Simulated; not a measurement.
# Li2CaF8Hf, a composed functional: a self-consistent calculation at fixed positions

Program: an electronic-structure code (development build), plane waves with its own PAW datasets. The cell is strained, with displaced atoms. It was generated, and needn't be a real material.

## Input

Lengths are in Å, energies in eV and positions fractional. Keys for the starting density, mixing and convergence are left out.

```yaml
crystal:
  lattice:
    - [0.169853, 5.182954, -0.073511]
    - [5.136313, 0.169853, 0.084633]
    - [2.565863, 2.752161, -5.491368]
  atoms:
    - { symbol: Li, position: [0.525657, 0.469245, 0.984649] }
    - { symbol: Ca, position: [0.005388, 0.025399, 0.992038] }
    - { symbol: F, position: [0.529245, 0.683195, 0.184529] }
    - { symbol: F, position: [0.273682, 0.76435, 0.830153] }
    - { symbol: F, position: [0.267194, 0.134061, 0.168327] }
    - { symbol: F, position: [0.899775, 0.434238, 0.819388] }
    - { symbol: F, position: [0.009262, 0.591155, 0.365085] }
    - { symbol: F, position: [0.393098, 0.366874, 0.657087] }
    - { symbol: F, position: [0.608343, 0.04263, 0.372] }
    - { symbol: F, position: [0.946042, 0.016099, 0.64715] }
    - { symbol: Hf, position: [0.269039, 0.776568, 0.49682] }
    - { symbol: Li, position: [0.753098, 0.241029, 0.511792] }
kpoints:
  mp_grid: { grid: [4, 4, 4], shift: [0.0, 0.0, 0.5] }
magnetization:
  spin_polarized: false
scf:
  occupations: { method: gaussian, width: 0.0161 }
  lower_state_search: "off"
hamiltonian:
  pseudopotentials: { kind: paw }
  xc: { exchange: r2scan, correlation: pbesol }
basis:
  ecutwfc: 500
```

## Result

- Free energy: -24493.5718 eV per cell, -2041.1310 eV per atom (its zero depends on the PAW datasets)
- Energy extrapolated to zero smearing: -24493.5718 eV per cell
- Valence electrons: 98
- k-points at the start of the run: 32
- Spin: not polarised

Electrons near each atom are the smooth valence density's integral over a sphere (radii in Å: Li 1.40, Ca 1.40, F 0.96, Hf 1.40). The spheres may overlap, only waves up to 11 Å⁻¹ are summed, and the values aren't ionic charges.

| Atom | Electrons |
|---|---|
| Li 1 | 3.53 |
| Ca 2 | 8.55 |
| F 3 | 6.77 |
| F 4 | 6.79 |
| F 5 | 6.78 |
| F 6 | 6.81 |
| F 7 | 6.75 |
| F 8 | 6.79 |
| F 9 | 6.82 |
| F 10 | 6.80 |
| Hf 11 | 23.87 |
| Li 12 | 4.01 |

Long-wave Fourier components of the smooth valence density, as its integral over the cell times exp(-iG·r), in electrons:

| h k l | d, Å | Re | Im |
|---|---|---|---|
| 0 0 1 | 5.493 | -19.0 | 1.38 |
| 1 0 1 | 4.734 | 6.10 | 23.0 |
| 0 1 0 | 4.706 | 7.85 | 18.3 |
| 1 0 0 | 4.628 | 2.43 | -24.6 |
| 0 1 1 | 4.586 | 2.68 | -21.1 |
| 1 1 1 | 3.768 | -13.0 | 4.19 |
| 1 -1 0 | 3.526 | -16.4 | -0.12 |
| 1 1 0 | 3.112 | 23.6 | -6.14 |
| 1 1 2 | 3.103 | 22.5 | -6.51 |
| 1 0 2 | 3.031 | -2.37 | -3.80 |
| 0 1 -1 | 3.028 | -6.00 | -8.77 |
| 1 -1 1 | 3.027 | 25.1 | 0.11 |
| 1 0 -1 | 2.948 | 2.26 | 1.77 |
| 0 1 2 | 2.933 | 0.17 | 6.47 |

This state isn't known to be the ground state.
